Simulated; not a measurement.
# Se7Nd4Cu4, PBE: a self-consistent calculation at fixed positions

Program: an electronic-structure code (development build), plane waves with its own PAW datasets. The cell is a crystal's, with a point defect. It was generated, and needn't be a real material.

## Input

Lengths are in Å, energies in eV and positions fractional. Keys for the starting density, mixing and convergence are left out.

```yaml
crystal:
  lattice:
    - [6.81258, -0.000609, 0.011372]
    - [-0.000676, 7.544718, 0.013288]
    - [-0.907048, 0.012685, 7.167563]
  atoms:
    - { symbol: Se, position: [0.595538, 0.279119, 0.975274] }
    - { symbol: Se, position: [0.386636, 0.747234, 0.516076] }
    - { symbol: Se, position: [0.419365, 0.737625, 0.984416] }
    - { symbol: Se, position: [0.065714, 0.393211, 0.281015] }
    - { symbol: Se, position: [0.908531, 0.905038, 0.247822] }
    - { symbol: Se, position: [0.912596, 0.591502, 0.73861] }
    - { symbol: Se, position: [0.092524, 0.14888, 0.776005] }
    - { symbol: Nd, position: [0.308143, 0.008324, 0.246119] }
    - { symbol: Nd, position: [0.690602, 0.537599, 0.302418] }
    - { symbol: Nd, position: [0.686875, 0.942273, 0.828564] }
    - { symbol: Nd, position: [0.308136, 0.4988, 0.743027] }
    - { symbol: Cu, position: [0.060152, 0.645846, 0.064849] }
    - { symbol: Cu, position: [0.917851, 0.169019, 0.481029] }
    - { symbol: Cu, position: [0.948388, 0.377325, 0.931378] }
    - { symbol: Cu, position: [0.064981, 0.868931, 0.550136] }
kpoints:
  mp_grid: { grid: [3, 3, 3], shift: [0.0, 0.5, 0.0] }
magnetization:
  spin_polarized: false
scf:
  occupations: { method: fermi_dirac }
  lower_state_search: "off"
hamiltonian:
  pseudopotentials: { kind: paw }
  xc: pbe
basis:
  ecutwfc: 420
```

## Result

- Free energy: -94115.2197 eV per cell, -6274.3480 eV per atom (its zero depends on the PAW datasets)
- Energy extrapolated to zero smearing: -94113.8481 eV per cell
- Valence electrons: 244
- k-points at the start of the run: 14
- Spin: not polarised

Electrons near each atom are the smooth valence density's integral over a sphere (radii in Å: Se 1.40, Nd 1.40, Cu 1.40). The spheres may overlap, only waves up to 11 Å⁻¹ are summed, and the values aren't ionic charges.

| Atom | Electrons |
|---|---|
| Se 1 | 15.10 |
| Se 2 | 15.28 |
| Se 3 | 15.27 |
| Se 4 | 15.14 |
| Se 5 | 15.15 |
| Se 6 | 15.33 |
| Se 7 | 15.14 |
| Nd 8 | 11.51 |
| Nd 9 | 11.47 |
| Nd 10 | 11.50 |
| Nd 11 | 11.73 |
| Cu 12 | 18.57 |
| Cu 13 | 18.52 |
| Cu 14 | 19.00 |
| Cu 15 | 18.58 |

Long-wave Fourier components of the smooth valence density, as the integral over the cell of the density times exp(-iG·r), in electrons:

| h k l | d, Å | Re | Im |
|---|---|---|---|
| 0 1 0 | 7.545 | -10.5 | 15.9 |
| 0 0 1 | 7.169 | 12.9 | 8.41 |
| 1 0 0 | 6.760 | 63.0 | -6.11 |
| 1 0 -1 | 5.254 | -17.2 | 9.72 |
| 0 1 1 | 5.206 | -25.1 | -14.6 |
| 0 1 -1 | 5.188 | -36.1 | -2.77 |
| 1 1 0 | 5.035 | 17.2 | -19.4 |
| 1 -1 0 | 5.034 | -24.5 | 16.1 |
| 1 0 1 | 4.640 | -13.1 | 6.73 |
| 1 -1 -1 | 4.316 | -17.9 | -6.69 |
| 1 1 -1 | 4.307 | -31.3 | 15.9 |
| 1 1 1 | 3.957 | -30.4 | 14.9 |
| 1 -1 1 | 3.948 | -44.1 | -8.02 |
| 0 2 0 | 3.772 | -10.5 | 6.33 |

This state isn't known to be the ground state. Spin polarisation was switched off, and a magnetic state may lie much lower.
